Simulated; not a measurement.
# S8Mg2Sc4, r2SCAN: a self-consistent calculation at fixed positions

Program: an electronic-structure code (development build), plane waves with its own PAW datasets. The cell is a slab in vacuum. It was generated, and needn't be a real material.

## Input

Lengths are in Å, energies in eV and positions fractional. Keys for the starting density, mixing and convergence are left out.

```yaml
crystal:
  lattice:
    - [7.414609, 0.0, 0.0]
    - [3.89868, -6.401047, 0.0]
    - [0.0, 0.0, 18.372969]
  atoms:
    - { symbol: S, position: [0.572389, 0.603173, 0.216448] }
    - { symbol: S, position: [0.073799, 0.112485, 0.217603] }
    - { symbol: S, position: [0.052584, 0.586185, 0.202589] }
    - { symbol: S, position: [0.896502, 0.444, 0.04637] }
    - { symbol: S, position: [0.370494, 0.452132, 0.035902] }
    - { symbol: S, position: [0.899711, 0.896462, 0.044767] }
    - { symbol: S, position: [0.569953, 0.10292, 0.211781] }
    - { symbol: S, position: [0.422828, 0.96328, 0.040471] }
    - { symbol: Mg, position: [0.062031, 0.112173, 0.093531] }
    - { symbol: Mg, position: [0.43246, 0.432257, 0.167304] }
    - { symbol: Sc, position: [0.891025, 0.913959, 0.287762] }
    - { symbol: Sc, position: [0.719443, 0.782205, 0.124648] }
    - { symbol: Sc, position: [0.409073, 0.923433, 0.28744] }
    - { symbol: Sc, position: [0.85731, 0.451732, 0.294304] }
kpoints:
  mp_grid: { grid: [3, 3, 1], shift: [0.0, 0.5, 0.0] }
magnetization:
  spin_polarized: false
scf:
  occupations: { method: fermi_dirac }
  lower_state_search: "off"
hamiltonian:
  pseudopotentials: { kind: paw }
  xc: r2scan
basis:
  ecutwfc: 500
```

## Result

- Free energy: -19671.6106 eV per cell, -1405.1150 eV per atom (its zero depends on the PAW datasets)
- Energy extrapolated to zero smearing: -19671.4149 eV per cell
- Valence electrons: 112
- k-points at the start of the run: 5
- Spin: not polarised

Electrons near each atom are the smooth valence density's integral over a sphere (radii in Å: S 1.32, Mg 1.40, Sc 1.40). The spheres may overlap, only waves up to 11 Å⁻¹ are summed, and the values aren't ionic charges.

| Atom | Electrons |
|---|---|
| S 1 | 5.61 |
| S 2 | 5.45 |
| S 3 | 5.37 |
| S 4 | 5.16 |
| S 5 | 4.90 |
| S 6 | 5.11 |
| S 7 | 5.49 |
| S 8 | 5.15 |
| Mg 9 | 9.19 |
| Mg 10 | 9.32 |
| Sc 11 | 9.35 |
| Sc 12 | 9.68 |
| Sc 13 | 9.46 |
| Sc 14 | 9.48 |

Long-wave Fourier components of the smooth valence density, as its integral over the cell times exp(-iG·r), in electrons:

| h k l | d, Å | Re | Im |
|---|---|---|---|
| 0 0 1 | 18.373 | 41.3 | -81.5 |
| 0 0 2 | 9.187 | -28.0 | -33.7 |
| 1 1 0 | 6.499 | -8.75 | -8.23 |
| 0 1 0 | 6.401 | 6.83 | 6.50 |
| 1 0 0 | 6.332 | 3.94 | 10.8 |
| 1 1 1 | 6.127 | -9.14 | 7.09 |
| 1 1 -1 | 6.127 | 4.34 | -5.01 |
| 0 0 3 | 6.124 | 2.57 | 6.18 |
| 0 1 1 | 6.045 | 6.37 | -5.41 |
| 0 1 -1 | 6.045 | -5.30 | 4.06 |
| 1 0 1 | 5.987 | 10.4 | -2.18 |
| 1 0 -1 | 5.987 | -9.36 | 1.32 |
| 1 1 2 | 5.305 | 4.91 | 3.39 |
| 1 1 -2 | 5.305 | -2.40 | 2.23 |

This state isn't known to be the ground state.
